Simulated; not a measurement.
# K3Au3Sb2, PBE: a self-consistent calculation at fixed positions

Program: an electronic-structure code (development build), plane waves with its own PAW datasets. The cell is disordered. It was generated, and needn't be a real material.

## Input

Lengths are in Å, energies in eV and positions fractional. Keys for the starting density, mixing and convergence are left out.

```yaml
crystal:
  lattice:
    - [6.805075, -0.885064, -0.652639]
    - [0.664788, 6.026767, 1.481623]
    - [-0.420713, 0.590602, 6.024371]
  atoms:
    - { symbol: K, position: [0.620768, 0.72682, 0.270579] }
    - { symbol: Au, position: [0.137461, 0.412391, 0.354678] }
    - { symbol: Au, position: [0.168974, 0.884847, 0.217439] }
    - { symbol: Au, position: [0.751672, 0.87482, 0.748923] }
    - { symbol: Sb, position: [0.499382, 0.197614, 0.389483] }
    - { symbol: Sb, position: [0.148333, 0.997044, 0.724247] }
    - { symbol: K, position: [0.306564, 0.483445, 0.854122] }
    - { symbol: K, position: [0.810682, 0.276567, 0.977501] }
kpoints:
  mp_grid: { grid: [3, 3, 3], shift: [0.0, 0.0, 0.5] }
magnetization:
  spin_polarized: false
scf:
  occupations: { method: fermi_dirac }
  lower_state_search: "off"
hamiltonian:
  pseudopotentials: { kind: paw }
  xc: pbe
basis:
  ecutwfc: 420
```

## Result

- Free energy: -57031.3200 eV per cell, -7128.9150 eV per atom (its zero depends on the PAW datasets)
- Energy extrapolated to zero smearing: -57031.2623 eV per cell
- Valence electrons: 114
- k-points at the start of the run: 14
- Spin: not polarised

Electrons near each atom are the smooth valence density's integral over a sphere (radii in Å: K 1.40, Au 1.40, Sb 1.40). The spheres may overlap, only waves up to 11 Å⁻¹ are summed, and the values aren't ionic charges.

| Atom | Electrons |
|---|---|
| K 1 | 7.87 |
| Au 2 | 17.79 |
| Au 3 | 17.72 |
| Au 4 | 17.78 |
| Sb 5 | 13.07 |
| Sb 6 | 13.01 |
| K 7 | 7.89 |
| K 8 | 7.86 |

Long-wave Fourier components of the smooth valence density, as its integral over the cell times exp(-iG·r), in electrons:

| h k l | d, Å | Re | Im |
|---|---|---|---|
| 1 0 0 | 6.786 | 8.95 | -16.4 |
| 0 1 0 | 5.908 | 17.4 | 1.54 |
| 0 0 1 | 5.660 | -7.90 | -8.79 |
| 0 1 1 | 4.956 | -6.23 | 22.8 |
| 1 0 -1 | 4.765 | 25.1 | 4.96 |
| 1 1 0 | 4.492 | -4.05 | 9.89 |
| 1 -1 0 | 4.421 | 9.79 | 1.84 |
| 1 -1 -1 | 4.290 | 8.98 | -18.7 |
| 1 0 1 | 4.021 | -14.1 | 9.40 |
| 1 1 1 | 3.766 | 13.2 | -7.11 |
| 0 1 -1 | 3.557 | 6.29 | -6.14 |
| 2 0 0 | 3.393 | -22.7 | -30.8 |
| 1 1 -1 | 3.314 | 22.2 | -9.61 |
| 2 0 -1 | 3.158 | 6.67 | 30.1 |

This state isn't known to be the ground state.
